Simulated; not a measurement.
# V2F6K2, PBE +U: a self-consistent calculation at fixed positions

Program: an electronic-structure code (development build), plane waves with its own PAW datasets. The cell is a known structure type with other elements put in, at an estimated volume. It was generated, and needn't be a real material.

## Input

Lengths are in Å, energies in eV and positions fractional. Keys for the starting density, mixing and convergence are left out.

```yaml
crystal:
  lattice:
    - [4.24211722, 0.0, 0.0]
    - [0.0, 4.24211722, 0.0]
    - [0.0, 0.0, 8.48423444]
  atoms:
    - { symbol: V, position: [0.0, 0.0, 0.0], spin: 3.0 }
    - { symbol: V, position: [0.0, 0.0, 0.5], spin: -3.0 }
    - { symbol: F, position: [0.5, 0.0, 0.0] }
    - { symbol: F, position: [0.5, 0.0, 0.5] }
    - { symbol: F, position: [0.0, 0.5, 0.0] }
    - { symbol: F, position: [0.0, 0.5, 0.5] }
    - { symbol: F, position: [0.0, 0.0, 0.25] }
    - { symbol: F, position: [0.0, 0.0, 0.75] }
    - { symbol: K, position: [0.5, 0.5, 0.25] }
    - { symbol: K, position: [0.5, 0.5, 0.75] }
kpoints:
  mp_grid: { grid: [4, 4, 2], shift: [0.0, 0.0, 0.0] }
magnetization:
  spin_polarized: true
scf:
  occupations: { method: fermi_dirac, width: 0.0791 }
hamiltonian:
  pseudopotentials: { kind: paw }
  xc: pbe
  hubbard:
    projectors: all-electron-ortho-atomic
    sites: [{ species: V, l: d, u_eff: 5.07 }]
basis:
  ecutwfc: 420
```

## Result

- Free energy: -13757.8170 eV per cell, -1375.7817 eV per atom (its zero depends on the PAW datasets)
- Energy extrapolated to zero smearing: -13757.8170 eV per cell
- Valence electrons: 86
- k-points at the start of the run: 12
- Spin: collinear
- Total spin moment of the cell: about 0.0 μB

Electrons near each atom are the smooth valence density's integral over a sphere (radii in Å: V 1.40, F 0.96, K 1.40). The spheres may overlap, only waves up to 11 Å⁻¹ are summed, and the values aren't ionic charges. The spin moments are the program's own, from other spheres that don't overlap.

| Atom | Electrons | Spin moment, μB |
|---|---|---|
| V 1 | 12.04 | 2.30 |
| V 2 | 12.04 | -2.30 |
| F 3 | 6.73 | 0.02 |
| F 4 | 6.73 | -0.02 |
| F 5 | 6.73 | 0.02 |
| F 6 | 6.73 | -0.02 |
| F 7 | 6.73 | 0.00 |
| F 8 | 6.73 | 0.00 |
| K 9 | 7.80 | 0.00 |
| K 10 | 7.80 | 0.00 |

Long-wave Fourier components of the smooth valence density, as its integral over the cell times exp(-iG·r), in electrons:

| h k l | d, Å | Re | Im |
|---|---|---|---|
| 0 0 2 | 4.242 | 19.8 | 0.00 |
| 0 1 0 | 4.242 | 19.8 | 0.00 |
| 1 0 0 | 4.242 | 19.8 | 0.00 |
| 0 1 2 | 3.000 | 15.7 | 0.00 |
| 0 1 -2 | 3.000 | 15.7 | 0.00 |
| 1 0 2 | 3.000 | 15.7 | 0.00 |
| 1 0 -2 | 3.000 | 15.7 | 0.00 |
| 1 1 0 | 3.000 | 15.7 | 0.00 |
| 1 -1 0 | 3.000 | 15.7 | 0.00 |
| 1 1 2 | 2.449 | -22.8 | 0.00 |
| 1 1 -2 | 2.449 | -22.8 | 0.00 |
| 1 -1 2 | 2.449 | -22.8 | 0.00 |
| 1 -1 -2 | 2.449 | -22.8 | 0.00 |
| 0 0 4 | 2.121 | 44.5 | 0.00 |

This state isn't known to be the ground state.
